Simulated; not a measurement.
# S4Al2Cu2, PBE: a self-consistent calculation at fixed positions

Program: an electronic-structure code (development build), plane waves with its own PAW datasets. The cell is strained, with displaced atoms. It was generated, and needn't be a real material.

## Input

Lengths are in Å, energies in eV and positions fractional. Keys for the starting density, mixing and convergence are left out.

```yaml
crystal:
  lattice:
    - [0.132242, 5.174877, 0.050799]
    - [5.383424, 0.132242, 0.033718]
    - [2.724762, 2.603736, -5.213717]
  atoms:
    - { symbol: S, position: [0.374775, 0.416212, 0.740244] }
    - { symbol: S, position: [0.604159, 0.137864, 0.250226] }
    - { symbol: S, position: [0.867483, 0.838858, 0.76085] }
    - { symbol: S, position: [0.147351, 0.636174, 0.250854] }
    - { symbol: Al, position: [0.49157, 0.495031, 0.992354] }
    - { symbol: Al, position: [0.254091, 0.764395, 0.501512] }
    - { symbol: Cu, position: [0.978864, 0.001637, 0.004709] }
    - { symbol: Cu, position: [0.731541, 0.257089, 0.508998] }
kpoints:
  mp_grid: { grid: [4, 4, 4], shift: [0.5, 0.5, 0.0] }
magnetization:
  spin_polarized: false
scf:
  occupations: { method: fermi_dirac }
  lower_state_search: "off"
hamiltonian:
  pseudopotentials: { kind: paw }
  xc: pbe
basis:
  ecutwfc: 420
```

## Result

- Free energy: -17939.4923 eV per cell, -2242.4365 eV per atom (its zero depends on the PAW datasets)
- Energy extrapolated to zero smearing: -17939.4923 eV per cell
- Valence electrons: 68
- k-points at the start of the run: 32
- Spin: not polarised

Electrons near each atom are the smooth valence density's integral over a sphere (radii in Å: S 1.32, Al 1.40, Cu 1.40). The spheres may overlap, only waves up to 11 Å⁻¹ are summed, and the values aren't ionic charges.

| Atom | Electrons |
|---|---|
| S 1 | 5.68 |
| S 2 | 5.61 |
| S 3 | 5.59 |
| S 4 | 5.53 |
| Al 5 | 2.76 |
| Al 6 | 2.78 |
| Cu 7 | 18.62 |
| Cu 8 | 18.61 |

Long-wave Fourier components of the smooth valence density, as the integral over the cell of the density times exp(-iG·r), in electrons:

| h k l | d, Å | Re | Im |
|---|---|---|---|
| 0 0 1 | 5.255 | 0.02 | 0.53 |
| 0 1 0 | 4.811 | 13.3 | -14.1 |
| 0 1 1 | 4.765 | 15.9 | 13.5 |
| 1 0 0 | 4.674 | 12.3 | 16.8 |
| 1 0 1 | 4.604 | 15.7 | -12.7 |
| 1 1 1 | 3.823 | -0.02 | 0.85 |
| 1 -1 0 | 3.637 | -0.04 | -0.52 |
| 1 1 0 | 3.125 | 31.0 | 14.0 |
| 1 1 2 | 3.059 | 29.9 | -10.6 |
| 1 -1 -1 | 2.998 | 30.1 | -4.80 |
| 1 -1 1 | 2.983 | 29.2 | 13.4 |
| 0 1 -1 | 2.951 | 15.1 | 15.5 |
| 1 0 -1 | 2.926 | 17.1 | -11.7 |
| 0 1 2 | 2.920 | 12.2 | -15.3 |

This state isn't known to be the ground state.
